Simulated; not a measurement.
# Be8Sr4N8Cl6Al2, a composed functional: a self-consistent calculation at fixed positions

Program: an electronic-structure code (development build), plane waves with its own PAW datasets. The cell is a stack of two films. It was generated, and needn't be a real material.

## Input

Lengths are in Å, energies in eV and positions fractional. Keys for the starting density, mixing and convergence are left out.

```yaml
crystal:
  lattice:
    - [5.801477, 0.008444, -0.007372]
    - [-2.81958, 5.109592, 0.029187]
    - [-0.019837, 0.078873, 15.690062]
  atoms:
    - { symbol: Be, position: [0.299411, 0.346462, 0.236142] }
    - { symbol: Be, position: [0.939142, 0.720247, 0.513703] }
    - { symbol: Be, position: [0.219852, 0.935612, 0.108589] }
    - { symbol: Be, position: [0.880748, 0.283765, 0.378324] }
    - { symbol: Be, position: [0.822234, 0.353839, 0.038499] }
    - { symbol: Be, position: [0.472952, 0.717168, 0.3097] }
    - { symbol: Be, position: [0.899555, 0.796958, 0.174125] }
    - { symbol: Be, position: [0.53208, 0.134227, 0.448805] }
    - { symbol: Sr, position: [0.408553, 0.529847, 0.069205] }
    - { symbol: Sr, position: [0.040167, 0.890699, 0.344305] }
    - { symbol: Sr, position: [0.699026, 0.185363, 0.206003] }
    - { symbol: Sr, position: [0.366989, 0.552163, 0.479576] }
    - { symbol: "N", position: [0.950708, 0.625971, 0.096499] }
    - { symbol: "N", position: [0.599892, 0.996006, 0.367869] }
    - { symbol: "N", position: [0.615854, 0.657429, 0.230378] }
    - { symbol: "N", position: [0.243876, 0.011427, 0.505089] }
    - { symbol: "N", position: [0.146396, 0.067751, 0.183273] }
    - { symbol: "N", position: [0.821687, 0.44254, 0.460628] }
    - { symbol: "N", position: [0.525201, 0.084816, 0.046531] }
    - { symbol: "N", position: [0.155179, 0.428504, 0.321509] }
    - { symbol: Cl, position: [0.294238, 0.833597, 0.84883] }
    - { symbol: Cl, position: [0.673234, 0.216373, 0.662098] }
    - { symbol: Cl, position: [0.297125, 0.575774, 0.666196] }
    - { symbol: Cl, position: [0.945264, 0.223108, 0.846403] }
    - { symbol: Cl, position: [0.939881, 0.844348, 0.669301] }
    - { symbol: Cl, position: [0.662324, 0.578664, 0.84797] }
    - { symbol: Al, position: [0.964927, 0.554345, 0.757356] }
    - { symbol: Al, position: [0.632293, 0.882396, 0.758434] }
kpoints:
  mp_grid: { grid: [4, 4, 2], shift: [0.5, 0.0, 0.5] }
magnetization:
  spin_polarized: false
scf:
  occupations: { method: cold, width: 0.0133 }
  lower_state_search: "off"
hamiltonian:
  pseudopotentials: { kind: paw }
  xc: { exchange: r2scan, correlation: pbe }
basis:
  ecutwfc: 500
```

## Result

- Free energy: -25657.3543 eV per cell, -916.3341 eV per atom (its zero depends on the PAW datasets)
- Energy extrapolated to zero smearing: -25657.3543 eV per cell
- Valence electrons: 144
- k-points at the start of the run: 16
- Spin: not polarised

Electrons near each atom are the smooth valence density's integral over a sphere (radii in Å: Be 1.31, Sr 1.40, N 1.02, Cl 1.28, Al 1.40). The spheres may overlap, only waves up to 11 Å⁻¹ are summed, and the values aren't ionic charges.

| Atom | Electrons |
|---|---|
| Be 1 | 2.99 |
| Be 2 | 2.53 |
| Be 3 | 3.35 |
| Be 4 | 3.42 |
| Be 5 | 2.64 |
| Be 6 | 3.31 |
| Be 7 | 3.88 |
| Be 8 | 3.20 |
| Sr 9 | 7.99 |
| Sr 10 | 8.09 |
| Sr 11 | 8.09 |
| Sr 12 | 8.02 |
| N 13 | 4.97 |
| N 14 | 5.05 |
| N 15 | 5.01 |
| N 16 | 4.79 |
| N 17 | 5.18 |
| N 18 | 4.95 |
| N 19 | 4.78 |
| N 20 | 4.97 |
| Cl 21 | 6.32 |
| Cl 22 | 6.28 |
| Cl 23 | 6.34 |
| Cl 24 | 6.31 |
| Cl 25 | 6.35 |
| Cl 26 | 6.34 |
| Al 27 | 2.40 |
| Al 28 | 2.24 |

Long-wave Fourier components of the smooth valence density, as its integral over the cell times exp(-iG·r), in electrons:

| h k l | d, Å | Re | Im |
|---|---|---|---|
| 0 0 1 | 15.689 | -7.10 | -14.4 |
| 0 0 2 | 7.845 | -12.2 | -1.05 |
| 0 0 3 | 5.230 | -8.32 | -13.4 |
| 0 1 0 | 5.114 | -3.93 | 5.58 |
| 1 0 0 | 5.083 | -2.82 | 0.72 |
| 1 -1 0 | 5.008 | -5.67 | -0.19 |
| 0 1 1 | 4.876 | -6.15 | -5.97 |
| 0 1 -1 | 4.848 | 3.50 | 2.54 |
| 1 0 1 | 4.840 | -6.03 | 6.23 |
| 1 0 -1 | 4.832 | -4.09 | 3.73 |
| 1 -1 -1 | 4.781 | 1.46 | 4.13 |
| 1 -1 1 | 4.761 | -1.18 | -5.89 |
| 0 1 2 | 4.304 | -10.3 | 2.19 |
| 1 0 2 | 4.271 | -8.25 | -5.23 |

This state isn't known to be the ground state.
